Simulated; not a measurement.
# Cu2S4Ga2, r2SCAN: a self-consistent calculation at fixed positions

Program: an electronic-structure code (development build), plane waves with its own PAW datasets. The cell is a known structure type with other elements put in, at an estimated volume. It was generated, and needn't be a real material.

## Input

Lengths are in Å, energies in eV and positions fractional. Keys for the starting density, mixing and convergence are left out.

```yaml
crystal:
  lattice:
    - [1.759904, 3.048241, 0.0]
    - [-1.759904, 3.048241, 0.0]
    - [0.0, 0.0, 13.374222]
  atoms:
    - { symbol: Cu, position: [0.3333, 0.3334, 0.25] }
    - { symbol: Cu, position: [0.6666, 0.6667, 0.75] }
    - { symbol: S, position: [0.3333, 0.3334, 0.0882] }
    - { symbol: S, position: [0.6666, 0.6667, 0.5882] }
    - { symbol: S, position: [0.3333, 0.3334, 0.4118] }
    - { symbol: S, position: [0.6667, 0.6667, 0.9118] }
    - { symbol: Ga, position: [0.0, 0.0, 0.0] }
    - { symbol: Ga, position: [0.0, 0.0, 0.5] }
kpoints:
  mp_grid: { grid: [6, 6, 2], shift: [0.0, 0.0, 0.0] }
magnetization:
  spin_polarized: false
scf:
  occupations: { method: fermi_dirac }
  lower_state_search: "off"
hamiltonian:
  pseudopotentials: { kind: paw }
  xc: r2scan
basis:
  ecutwfc: 500
```

## Result

- Free energy: -24469.3803 eV per cell, -3058.6725 eV per atom (its zero depends on the PAW datasets)
- Energy extrapolated to zero smearing: -24469.3796 eV per cell
- Valence electrons: 88
- k-points at the start of the run: 40
- Spin: not polarised

Electrons near each atom are the smooth valence density's integral over a sphere (radii in Å: Cu 1.40, S 1.32, Ga 1.40). The spheres may overlap, only waves up to 11 Å⁻¹ are summed, and the values aren't ionic charges.

| Atom | Electrons |
|---|---|
| Cu 1 | 18.55 |
| Cu 2 | 18.55 |
| S 3 | 5.61 |
| S 4 | 5.61 |
| S 5 | 5.61 |
| S 6 | 5.61 |
| Ga 7 | 12.43 |
| Ga 8 | 12.43 |

Long-wave Fourier components of the smooth valence density, as the integral over the cell of the density times exp(-iG·r), in electrons:

| h k l | d, Å | Re | Im |
|---|---|---|---|
| 0 0 2 | 6.687 | -2.97 | 0.00 |
| 0 0 4 | 3.344 | 41.9 | 0.00 |
| 0 1 0 | 3.048 | -1.88 | 0.01 |
| 1 0 0 | 3.048 | -1.88 | -0.01 |
| 1 1 0 | 3.048 | -1.87 | 0.00 |
| 0 1 1 | 2.972 | -29.9 | 0.01 |
| 0 1 -1 | 2.972 | 29.9 | -0.01 |
| 1 0 1 | 2.972 | -29.9 | -0.01 |
| 1 0 -1 | 2.972 | 29.9 | 0.01 |
| 1 1 1 | 2.972 | 29.9 | 0.00 |
| 1 1 -1 | 2.972 | -29.9 | 0.00 |
| 0 1 2 | 2.774 | 29.3 | 0.00 |
| 0 1 -2 | 2.774 | 29.3 | 0.00 |
| 1 0 2 | 2.774 | 29.3 | 0.01 |

This state isn't known to be the ground state.
